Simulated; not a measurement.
# Au3Lu, r2SCAN: a self-consistent calculation at fixed positions

Program: an electronic-structure code (development build), plane waves with its own PAW datasets. The cell is a known structure type with other elements put in, at an estimated volume. It was generated, and needn't be a real material.

## Input

Lengths are in Å, energies in eV and positions fractional. Keys for the starting density, mixing and convergence are left out.

```yaml
crystal:
  lattice:
    - [4.192316, 0.0, 0.0]
    - [0.0, 4.192316, 0.0]
    - [0.0, 0.0, 4.192316]
  atoms:
    - { symbol: Au, position: [0.0, 0.5, 0.5] }
    - { symbol: Au, position: [0.5, 0.0, 0.5] }
    - { symbol: Au, position: [0.5, 0.5, 0.0] }
    - { symbol: Lu, position: [0.0, 0.0, 0.0] }
kpoints:
  mp_grid: { grid: [4, 4, 4], shift: [0.5, 0.5, 0.5] }
magnetization:
  spin_polarized: false
scf:
  occupations: { method: fermi_dirac }
  lower_state_search: "off"
hamiltonian:
  pseudopotentials: { kind: paw }
  xc: r2scan
basis:
  ecutwfc: 500
```

## Result

- Free energy: -54236.2156 eV per cell, -13559.0539 eV per atom (its zero depends on the PAW datasets)
- Energy extrapolated to zero smearing: -54236.1604 eV per cell
- Valence electrons: 82
- k-points at the start of the run: 4
- Spin: not polarised

Electrons near each atom are the smooth valence density's integral over a sphere (radii in Å: Au 1.40, Lu 1.40). The spheres may overlap, only waves up to 11 Å⁻¹ are summed, and the values aren't ionic charges.

| Atom | Electrons |
|---|---|
| Au 1 | 17.96 |
| Au 2 | 17.96 |
| Au 3 | 17.96 |
| Lu 4 | 22.90 |

Long-wave Fourier components of the smooth valence density, as its integral over the cell times exp(-iG·r), in electrons:

| h k l | d, Å | Re | Im |
|---|---|---|---|
| 0 0 1 | 4.192 | 5.36 | 0.00 |
| 0 1 0 | 4.192 | 5.36 | 0.00 |
| 1 0 0 | 4.192 | 5.36 | 0.00 |
| 0 1 1 | 2.964 | 5.41 | 0.00 |
| 0 1 -1 | 2.964 | 5.41 | 0.00 |
| 1 0 1 | 2.964 | 5.41 | 0.00 |
| 1 0 -1 | 2.964 | 5.41 | 0.00 |
| 1 1 0 | 2.964 | 5.41 | 0.00 |
| 1 -1 0 | 2.964 | 5.41 | 0.00 |
| 1 1 1 | 2.420 | 42.8 | 0.00 |
| 1 1 -1 | 2.420 | 42.8 | 0.00 |
| 1 -1 1 | 2.420 | 42.8 | 0.00 |
| 1 -1 -1 | 2.420 | 42.8 | 0.00 |
| 0 0 2 | 2.096 | 36.0 | 0.00 |

This state isn't known to be the ground state.
